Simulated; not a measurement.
# SbCdC, r2SCAN: a self-consistent calculation at fixed positions

Program: an electronic-structure code (development build), plane waves with its own PAW datasets. The cell is a known structure type with other elements put in, then strained and with its atoms displaced. It was generated, and needn't be a real material.

## Input

Lengths are in Å, energies in eV and positions fractional. Keys for the starting density, mixing and convergence are left out.

```yaml
crystal:
  lattice:
    - [0.049338, 2.913564, 2.828179]
    - [2.953238, -0.021216, 2.898733]
    - [2.925697, 2.956576, 0.006325]
  atoms:
    - { symbol: Sb, position: [0.112546, 0.824972, 0.03535] }
    - { symbol: Cd, position: [0.455105, 0.541261, 0.508115] }
    - { symbol: C, position: [0.257533, 0.194978, 0.265687] }
kpoints:
  mp_grid: { grid: [6, 5, 5], shift: [0.0, 0.0, 0.5] }
magnetization:
  spin_polarized: false
scf:
  occupations: { method: cold, width: 0.146 }
  lower_state_search: "off"
hamiltonian:
  pseudopotentials: { kind: paw }
  xc: r2scan
basis:
  ecutwfc: 500
```

## Result

- Free energy: -15012.5377 eV per cell, -5004.1792 eV per atom (its zero depends on the PAW datasets)
- Energy extrapolated to zero smearing: -15012.5379 eV per cell
- Valence electrons: 39
- k-points at the start of the run: 76
- Spin: not polarised

Electrons near each atom are the smooth valence density's integral over a sphere (radii in Å: Sb 1.40, Cd 1.40, C 1.06). The spheres may overlap, only waves up to 11 Å⁻¹ are summed, and the values aren't ionic charges.

| Atom | Electrons |
|---|---|
| Sb 1 | 13.47 |
| Cd 2 | 19.20 |
| C 3 | 3.57 |

Long-wave Fourier components of the smooth valence density, as its integral over the cell times exp(-iG·r), in electrons:

| h k l | d, Å | Re | Im |
|---|---|---|---|
| 0 1 0 | 3.402 | -8.67 | 9.91 |
| 1 1 1 | 3.369 | -5.39 | 4.64 |
| 0 0 1 | 3.358 | -5.21 | -4.02 |
| 1 0 0 | 3.293 | -6.56 | -12.7 |
| 1 0 1 | 2.945 | 15.9 | -3.59 |
| 0 1 1 | 2.914 | 15.9 | 2.04 |
| 1 1 0 | 2.859 | 18.8 | 2.91 |
| 1 1 2 | 2.080 | 17.0 | -0.96 |
| 0 1 -1 | 2.075 | 12.1 | 4.45 |
| 1 2 1 | 2.069 | 12.1 | 3.74 |
| 1 -1 0 | 2.063 | 7.90 | -1.38 |
| 2 1 1 | 2.029 | 15.4 | -0.49 |
| 1 0 -1 | 2.014 | 15.1 | 0.37 |
| 1 -1 1 | 1.781 | -9.54 | -8.95 |

This state isn't known to be the ground state.
